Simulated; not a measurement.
# KCd3P3, a composed functional: a self-consistent calculation at fixed positions

Program: an electronic-structure code (development build), plane waves with its own PAW datasets. The cell is a crystal's, with a point defect. It was generated, and needn't be a real material.

## Input

Lengths are in Å, energies in eV and positions fractional. Keys for the starting density, mixing and convergence are left out.

```yaml
crystal:
  lattice:
    - [4.364366, 0.011826, 0.000101]
    - [-2.171941, 3.751698, -0.003767]
    - [-2.178496, 1.234997, 11.782426]
  atoms:
    - { symbol: K, position: [0.49858, 0.504801, 0.499165] }
    - { symbol: Cd, position: [0.081994, 0.903724, 0.267526] }
    - { symbol: Cd, position: [0.309017, 0.708332, 0.904325] }
    - { symbol: Cd, position: [0.691771, 0.301311, 0.093896] }
    - { symbol: P, position: [0.2366, 0.774004, 0.689532] }
    - { symbol: P, position: [0.772491, 0.231567, 0.311439] }
    - { symbol: P, position: [0.999563, 0.010269, 0.998498] }
kpoints:
  mp_grid: { grid: [5, 5, 2], shift: [0.0, 0.5, 0.0] }
magnetization:
  spin_polarized: false
scf:
  occupations: { method: fermi_dirac, width: 0.0529 }
  lower_state_search: "off"
hamiltonian:
  pseudopotentials: { kind: paw }
  xc: { exchange: { pbe: 0.12, rpbe: 0.88 }, correlation: pbe }
basis:
  ecutwfc: 420
```

## Result

- Free energy: -28601.6266 eV per cell, -4085.9467 eV per atom (its zero depends on the PAW datasets)
- Energy extrapolated to zero smearing: -28601.6087 eV per cell
- Valence electrons: 84
- k-points at the start of the run: 26
- Spin: not polarised

Electrons near each atom are the smooth valence density's integral over a sphere (radii in Å: K 1.40, Cd 1.40, P 1.39). The spheres may overlap, only waves up to 11 Å⁻¹ are summed, and the values aren't ionic charges.

| Atom | Electrons |
|---|---|
| K 1 | 7.85 |
| Cd 2 | 18.80 |
| Cd 3 | 18.70 |
| Cd 4 | 18.73 |
| P 5 | 4.01 |
| P 6 | 4.54 |
| P 7 | 4.39 |

Long-wave Fourier components of the smooth valence density, as its integral over the cell times exp(-iG·r), in electrons:

| h k l | d, Å | Re | Im |
|---|---|---|---|
| 0 0 1 | 11.784 | 22.6 | -19.1 |
| 0 0 2 | 5.892 | 1.40 | 4.26 |
| 0 0 3 | 3.928 | 0.17 | 14.6 |
| 1 0 0 | 3.761 | -0.39 | -7.42 |
| 1 -1 -1 | 3.744 | 0.90 | 7.70 |
| 0 1 0 | 3.737 | 1.16 | 8.81 |
| 1 0 -1 | 3.700 | -15.3 | 14.2 |
| 1 -1 0 | 3.683 | -13.7 | -13.8 |
| 0 1 1 | 3.674 | -12.7 | -12.9 |
| 1 0 1 | 3.477 | 10.2 | -11.9 |
| 1 -1 -2 | 3.463 | 11.1 | 11.9 |
| 0 1 -1 | 3.461 | 11.2 | 10.3 |
| 1 0 -2 | 3.337 | -43.1 | 4.36 |
| 1 -1 1 | 3.325 | -42.8 | -5.73 |

This state isn't known to be the ground state.
